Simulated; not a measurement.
# Eu2O2I2, PBE with spin-orbit coupling: a self-consistent calculation at fixed positions

Program: an electronic-structure code (development build), plane waves with its own PAW datasets. The cell is a known structure type with other elements put in, at an estimated volume. It was generated, and needn't be a real material.

## Input

Lengths are in Å, energies in eV and positions fractional. Keys for the starting density, mixing and convergence are left out.

```yaml
crystal:
  lattice:
    - [4.10797941, 0.0, 0.0]
    - [0.0, 4.10797941, 0.0]
    - [0.0, 0.0, 9.04667534]
  atoms:
    - { symbol: Eu, position: [0.0, 0.5, 0.135], spin: 7, spin_axis: [0.0, 0.0, 1.0] }
    - { symbol: Eu, position: [0.5, 0.0, 0.865], spin: 7, spin_axis: [0.0, 0.0, 1.0] }
    - { symbol: O, position: [0.0, 0.0, 0.0] }
    - { symbol: O, position: [0.5, 0.5, 0.0] }
    - { symbol: I, position: [0.0, 0.5, 0.66] }
    - { symbol: I, position: [0.5, 0.0, 0.34] }
kpoints:
  mp_grid: { grid: [5, 5, 2], shift: [0.0, 0.0, 0.5] }
magnetization:
  noncollinear: true
  spin_orbit: true
scf:
  occupations: { method: gaussian, width: 0.1288 }
hamiltonian:
  pseudopotentials: { kind: paw_fr }
  xc: pbe
basis:
  ecutwfc: 420
```

## Result

- Free energy: -33726.8698 eV per cell, -5621.1450 eV per atom (its zero depends on the PAW datasets)
- Energy extrapolated to zero smearing: -33726.8222 eV per cell
- Valence electrons: 80
- k-points at the start of the run: 6
- Spin: spinor wavefunctions
- Total spin moment of the cell: about (0.0, 0.0, 12.0) μB

Electrons near each atom are the smooth valence density's integral over a sphere (radii in Å: Eu 1.40, O 0.95, I 1.40). The spheres may overlap, only waves up to 11 Å⁻¹ are summed, and the values aren't ionic charges. The spin moments are the program's own, under a smooth weight round each atom that overlaps its neighbours', so an atom can show some of a neighbour's spin and they needn't add up to the total.

| Atom | Electrons | Spin moment (x, y, z), μB |
|---|---|---|
| Eu 1 | 14.68 | 0.00, 0.00, 5.94 |
| Eu 2 | 14.68 | 0.00, 0.00, 5.94 |
| O 3 | 5.62 | 0.00, 0.00, -0.06 |
| O 4 | 5.62 | 0.00, 0.00, -0.06 |
| I 5 | 15.11 | 0.00, 0.00, -0.06 |
| I 6 | 15.11 | 0.00, 0.00, -0.06 |

Long-wave Fourier components of the smooth valence density, as its integral over the cell times exp(-iG·r), in electrons:

| h k l | d, Å | Re | Im |
|---|---|---|---|
| 0 0 1 | 9.047 | 15.4 | 0.00 |
| 0 0 2 | 4.523 | -3.55 | 0.00 |
| 0 1 1 | 3.740 | 0.00 | -3.22 |
| 0 1 -1 | 3.740 | 0.00 | 3.22 |
| 1 0 1 | 3.740 | 0.00 | 3.22 |
| 1 0 -1 | 3.740 | 0.00 | -3.22 |
| 0 1 2 | 3.041 | 0.00 | 37.9 |
| 0 1 -2 | 3.041 | 0.00 | -37.9 |
| 1 0 2 | 3.041 | 0.00 | -37.9 |
| 1 0 -2 | 3.041 | 0.00 | 37.9 |
| 0 0 3 | 3.016 | 13.2 | 0.00 |
| 1 1 0 | 2.905 | -29.4 | 0.00 |
| 1 -1 0 | 2.905 | -29.4 | 0.00 |
| 1 1 1 | 2.766 | 6.81 | 0.00 |

This state isn't known to be the ground state.
